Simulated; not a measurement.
# Ba2Cl4Br, LDA with spin-orbit coupling: a self-consistent calculation at fixed positions

Program: an electronic-structure code (development build), plane waves with its own PAW datasets. The cell is a crystal's, with a point defect. It was generated, and needn't be a real material.

## Input

Lengths are in Å, energies in eV and positions fractional. Keys for the starting density, mixing and convergence are left out.

```yaml
crystal:
  lattice:
    - [-3.845469, -0.019974, 3.71882]
    - [3.76298, 0.019036, 3.636331]
    - [0.03901, 7.387277, -0.000938]
  atoms:
    - { symbol: Ba, position: [0.007093, 0.021454, 0.023334] }
    - { symbol: Ba, position: [0.462669, 0.490877, 0.473115] }
    - { symbol: Cl, position: [0.997875, 0.497635, 0.208924] }
    - { symbol: Cl, position: [0.496468, 0.96831, 0.758818] }
    - { symbol: Cl, position: [0.984297, 0.437707, 0.773669] }
    - { symbol: Cl, position: [0.527417, 0.991201, 0.265732] }
    - { symbol: Br, position: [0.981251, 0.956871, 0.449475] }
kpoints:
  mp_grid: { grid: [4, 4, 3], shift: [0.5, 0.5, 0.5] }
magnetization:
  noncollinear: true
  spin_orbit: true
scf:
  occupations: { method: fermi_dirac }
hamiltonian:
  pseudopotentials: { kind: paw_fr }
  xc: lda
total_charge: -2
basis:
  ecutwfc: 420
```

## Result

- Free energy: -18439.6137 eV per cell, -2634.2305 eV per atom (its zero depends on the PAW datasets)
- Energy extrapolated to zero smearing: -18439.5538 eV per cell
- Valence electrons: 57
- k-points at the start of the run: 24
- Spin: spinor wavefunctions, with every site's spin moment under 0.01 μB

Electrons near each atom are the smooth valence density's integral over a sphere (radii in Å: Ba 1.40, Cl 1.28, Br 1.40). The spheres may overlap, only waves up to 11 Å⁻¹ are summed, and the values aren't ionic charges.

| Atom | Electrons |
|---|---|
| Ba 1 | 7.47 |
| Ba 2 | 7.41 |
| Cl 3 | 6.31 |
| Cl 4 | 6.23 |
| Cl 5 | 6.26 |
| Cl 6 | 6.31 |
| Br 7 | 6.22 |

Long-wave Fourier components of the smooth valence density, as its integral over the cell times exp(-iG·r), in electrons:

| h k l | d, Å | Re | Im |
|---|---|---|---|
| 0 0 1 | 7.387 | -3.48 | -4.27 |
| 1 0 0 | 5.346 | 5.58 | 0.21 |
| 0 1 0 | 5.230 | 5.40 | -0.68 |
| 1 0 -1 | 4.346 | 8.34 | 1.89 |
| 1 0 1 | 4.316 | 9.16 | -0.83 |
| 0 1 1 | 4.283 | 5.73 | -3.01 |
| 0 1 -1 | 4.254 | 3.00 | -0.83 |
| 1 -1 0 | 3.803 | -4.31 | 3.89 |
| 0 0 2 | 3.693 | -4.96 | 3.00 |
| 1 1 0 | 3.677 | -4.46 | -0.73 |
| 1 -1 -1 | 3.396 | -3.72 | 2.74 |
| 1 -1 1 | 3.367 | -5.64 | -2.08 |
| 1 1 -1 | 3.292 | -7.83 | -1.66 |
| 1 1 1 | 3.292 | -0.64 | -5.27 |

This state isn't known to be the ground state.
